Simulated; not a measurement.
# Y4As4Ta2S4, LDA: a self-consistent calculation at fixed positions

Program: an electronic-structure code (development build), plane waves with its own PAW datasets. The cell is a stack of two films. It was generated, and needn't be a real material.

## Input

Lengths are in Å, energies in eV and positions fractional. Keys for the starting density, mixing and convergence are left out.

```yaml
crystal:
  lattice:
    - [3.67706, -0.004216, -0.00153]
    - [-1.842181, 3.189495, -0.002539]
    - [-0.010936, -0.027271, 26.30094]
  atoms:
    - { symbol: "Y", position: [0.472964, 0.711178, 0.114811] }
    - { symbol: "Y", position: [0.107969, 0.994848, 0.270511] }
    - { symbol: "Y", position: [0.853434, 0.385499, 0.424808] }
    - { symbol: "Y", position: [0.513335, 0.732572, 0.581569] }
    - { symbol: As, position: [0.156827, 0.092344, 0.041974] }
    - { symbol: As, position: [0.79576, 0.374795, 0.198953] }
    - { symbol: As, position: [0.541656, 0.732791, 0.353897] }
    - { symbol: As, position: [0.197478, 0.023615, 0.500257] }
    - { symbol: Ta, position: [0.415545, 0.662987, 0.974148] }
    - { symbol: Ta, position: [0.433758, 0.716121, 0.785165] }
    - { symbol: S, position: [0.690922, 0.318437, 0.919617] }
    - { symbol: S, position: [0.077843, 0.018474, 0.748599] }
    - { symbol: S, position: [0.709031, 0.353697, 0.654471] }
    - { symbol: S, position: [0.153324, 0.097844, 0.841029] }
kpoints:
  mp_grid: { grid: [6, 6, 1], shift: [0.0, 0.0, 0.0] }
magnetization:
  spin_polarized: false
scf:
  occupations: { method: fermi_dirac }
  lower_state_search: "off"
hamiltonian:
  pseudopotentials: { kind: paw }
  xc: lda
basis:
  ecutwfc: 420
```

## Result

- Free energy: -56932.5950 eV per cell, -4066.6139 eV per atom (its zero depends on the PAW datasets)
- Energy extrapolated to zero smearing: -56932.4732 eV per cell
- Valence electrons: 154
- k-points at the start of the run: 20
- Spin: not polarised

Electrons near each atom are the smooth valence density's integral over a sphere (radii in Å: Y 1.40, As 1.40, Ta 1.40, S 1.32). The spheres may overlap, only waves up to 11 Å⁻¹ are summed, and the values aren't ionic charges.

| Atom | Electrons |
|---|---|
| Y 1 | 8.92 |
| Y 2 | 8.94 |
| Y 3 | 8.98 |
| Y 4 | 8.87 |
| As 5 | 14.29 |
| As 6 | 14.17 |
| As 7 | 14.19 |
| As 8 | 14.15 |
| Ta 9 | 11.04 |
| Ta 10 | 11.51 |
| S 11 | 5.36 |
| S 12 | 5.74 |
| S 13 | 5.17 |
| S 14 | 5.39 |

Long-wave Fourier components of the smooth valence density, as its integral over the cell times exp(-iG·r), in electrons:

| h k l | d, Å | Re | Im |
|---|---|---|---|
| 0 0 1 | 26.301 | 3.25 | -14.1 |
| 0 0 2 | 13.150 | 7.88 | 3.68 |
| 0 0 3 | 8.767 | -2.74 | -7.95 |
| 0 0 4 | 6.575 | 16.0 | -9.34 |
| 0 0 5 | 5.260 | 17.9 | 6.57 |
| 0 0 6 | 4.383 | 5.34 | -1.55 |
| 0 0 7 | 3.757 | -24.0 | -4.91 |
| 0 0 8 | 3.288 | 3.06 | 2.60 |
| 1 -1 0 | 3.188 | 9.59 | 5.08 |
| 0 1 0 | 3.187 | 7.16 | 9.13 |
| 1 0 0 | 3.182 | -11.4 | -9.91 |
| 1 -1 1 | 3.165 | -0.76 | 8.95 |
| 1 -1 -1 | 3.165 | 7.73 | 3.12 |
| 0 1 -1 | 3.165 | -0.03 | -8.09 |

This state isn't known to be the ground state.
